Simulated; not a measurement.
# In4Co2S8, r2SCAN: a self-consistent calculation at fixed positions

Program: an electronic-structure code (development build), plane waves with its own PAW datasets. The cell is a known structure type with other elements put in, then strained and with its atoms displaced. It was generated, and needn't be a real material.

## Input

Lengths are in Å, energies in eV and positions fractional. Keys for the starting density, mixing and convergence are left out.

```yaml
crystal:
  lattice:
    - [0.063265, 5.365147, 5.379513]
    - [5.357726, -0.011837, 5.454615]
    - [5.293022, 5.375545, 0.052867]
  atoms:
    - { symbol: In, position: [0.575803, 0.669422, 0.626648] }
    - { symbol: In, position: [0.172299, 0.621982, 0.613752] }
    - { symbol: In, position: [0.636873, 0.610317, 0.160354] }
    - { symbol: In, position: [0.677902, 0.1323, 0.589404] }
    - { symbol: Co, position: [0.995957, 0.012822, 0.978318] }
    - { symbol: Co, position: [0.186405, 0.274686, 0.287695] }
    - { symbol: S, position: [0.371314, 0.345756, 0.415548] }
    - { symbol: S, position: [0.391818, 0.870119, 0.901513] }
    - { symbol: S, position: [0.382626, 0.394905, 0.857811] }
    - { symbol: S, position: [0.850026, 0.427605, 0.851662] }
    - { symbol: S, position: [0.905476, 0.355697, 0.364559] }
    - { symbol: S, position: [0.848134, 0.879653, 0.871613] }
    - { symbol: S, position: [0.374731, 0.822344, 0.38236] }
    - { symbol: S, position: [0.850448, 0.857265, 0.397696] }
kpoints:
  mp_grid: { grid: [3, 3, 3], shift: [0.0, 0.5, 0.5] }
magnetization:
  spin_polarized: false
scf:
  occupations: { method: fermi_dirac, width: 0.1294 }
  lower_state_search: "off"
hamiltonian:
  pseudopotentials: { kind: paw }
  xc: r2scan
basis:
  ecutwfc: 500
```

## Result

- Free energy: -39957.8416 eV per cell, -2854.1315 eV per atom (its zero depends on the PAW datasets)
- Energy extrapolated to zero smearing: -39957.4780 eV per cell
- Valence electrons: 134
- k-points at the start of the run: 14
- Spin: not polarised

Electrons near each atom are the smooth valence density's integral over a sphere (radii in Å: In 1.40, Co 1.39, S 1.32). The spheres may overlap, only waves up to 11 Å⁻¹ are summed, and the values aren't ionic charges.

| Atom | Electrons |
|---|---|
| In 1 | 11.49 |
| In 2 | 11.65 |
| In 3 | 11.51 |
| In 4 | 11.49 |
| Co 5 | 16.03 |
| Co 6 | 17.05 |
| S 7 | 5.32 |
| S 8 | 5.28 |
| S 9 | 5.34 |
| S 10 | 5.23 |
| S 11 | 6.33 |
| S 12 | 5.36 |
| S 13 | 5.67 |
| S 14 | 5.31 |

Long-wave Fourier components of the smooth valence density, as the integral over the cell of the density times exp(-iG·r), in electrons:

| h k l | d, Å | Re | Im |
|---|---|---|---|
| 0 1 0 | 6.239 | -3.29 | 1.65 |
| 1 1 1 | 6.221 | -6.16 | 4.06 |
| 0 0 1 | 6.139 | -9.26 | 0.41 |
| 1 0 0 | 6.123 | 3.35 | 0.83 |
| 1 1 0 | 5.389 | 5.70 | -5.60 |
| 1 0 1 | 5.376 | 4.86 | -0.49 |
| 0 1 1 | 5.293 | -1.08 | 7.02 |
| 1 2 1 | 3.822 | 28.4 | -2.60 |
| 0 1 -1 | 3.814 | 28.2 | -2.54 |
| 2 1 1 | 3.798 | 26.7 | 4.83 |
| 1 -1 0 | 3.772 | 25.2 | 19.3 |
| 1 1 2 | 3.771 | 27.3 | 3.21 |
| 1 0 -1 | 3.732 | 23.7 | 8.67 |
| 1 2 0 | 3.269 | 25.2 | 22.1 |

This state isn't known to be the ground state. Spin polarisation was switched off, and a magnetic state may lie much lower.
